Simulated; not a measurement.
# Ca2Sm2Sn2, LDA: a self-consistent calculation at fixed positions

Program: an electronic-structure code (development build), plane waves with its own PAW datasets. The cell is a known structure type with other elements put in, at an estimated volume. It was generated, and needn't be a real material.

## Input

Lengths are in Å, energies in eV and positions fractional. Keys for the starting density, mixing and convergence are left out.

```yaml
crystal:
  lattice:
    - [4.973401, 0.0, 0.0]
    - [-2.486701, 4.307094, 0.0]
    - [0.0, 0.0, 8.149754]
  atoms:
    - { symbol: Ca, position: [0.0, 0.0, 0.247] }
    - { symbol: Ca, position: [0.0, 0.0, 0.747] }
    - { symbol: Sm, position: [0.3333, 0.6667, 0.0518] }
    - { symbol: Sm, position: [0.6666, 0.3333, 0.5518] }
    - { symbol: Sn, position: [0.3333, 0.6667, 0.467] }
    - { symbol: Sn, position: [0.6666, 0.3333, 0.967] }
kpoints:
  mp_grid: { grid: [4, 4, 3], shift: [0.0, 0.0, 0.5] }
magnetization:
  spin_polarized: false
scf:
  occupations: { method: fermi_dirac }
  lower_state_search: "off"
hamiltonian:
  pseudopotentials: { kind: paw }
  xc: lda
basis:
  ecutwfc: 420
```

## Result

- Free energy: -31395.5549 eV per cell, -5232.5925 eV per atom (its zero depends on the PAW datasets)
- Energy extrapolated to zero smearing: -31394.6649 eV per cell
- Valence electrons: 80
- k-points at the start of the run: 17
- Spin: not polarised

Electrons near each atom are the smooth valence density's integral over a sphere (radii in Å: Ca 1.40, Sm 1.40, Sn 1.40). The spheres may overlap, only waves up to 11 Å⁻¹ are summed, and the values aren't ionic charges.

| Atom | Electrons |
|---|---|
| Ca 1 | 8.47 |
| Ca 2 | 8.47 |
| Sm 3 | 13.85 |
| Sm 4 | 13.85 |
| Sn 5 | 12.48 |
| Sn 6 | 12.48 |

Long-wave Fourier components of the smooth valence density, as its integral over the cell times exp(-iG·r), in electrons:

| h k l | d, Å | Re | Im |
|---|---|---|---|
| 0 1 0 | 4.307 | -7.69 | 0.00 |
| 1 0 0 | 4.307 | -7.70 | -0.01 |
| 1 -1 0 | 4.307 | -7.70 | -0.01 |
| 0 0 2 | 4.075 | 22.6 | -5.64 |
| 0 1 1 | 3.808 | 9.34 | 0.62 |
| 0 1 -1 | 3.808 | -9.34 | 0.62 |
| 1 0 1 | 3.808 | -9.34 | -0.63 |
| 1 0 -1 | 3.808 | 9.34 | -0.62 |
| 1 -1 1 | 3.808 | 9.34 | 0.63 |
| 1 -1 -1 | 3.808 | -9.34 | 0.62 |
| 0 1 2 | 2.960 | -25.1 | 1.58 |
| 0 1 -2 | 2.960 | -25.1 | -1.58 |
| 1 0 2 | 2.960 | -25.1 | 1.58 |
| 1 0 -2 | 2.960 | -25.1 | -1.58 |

This state isn't known to be the ground state.
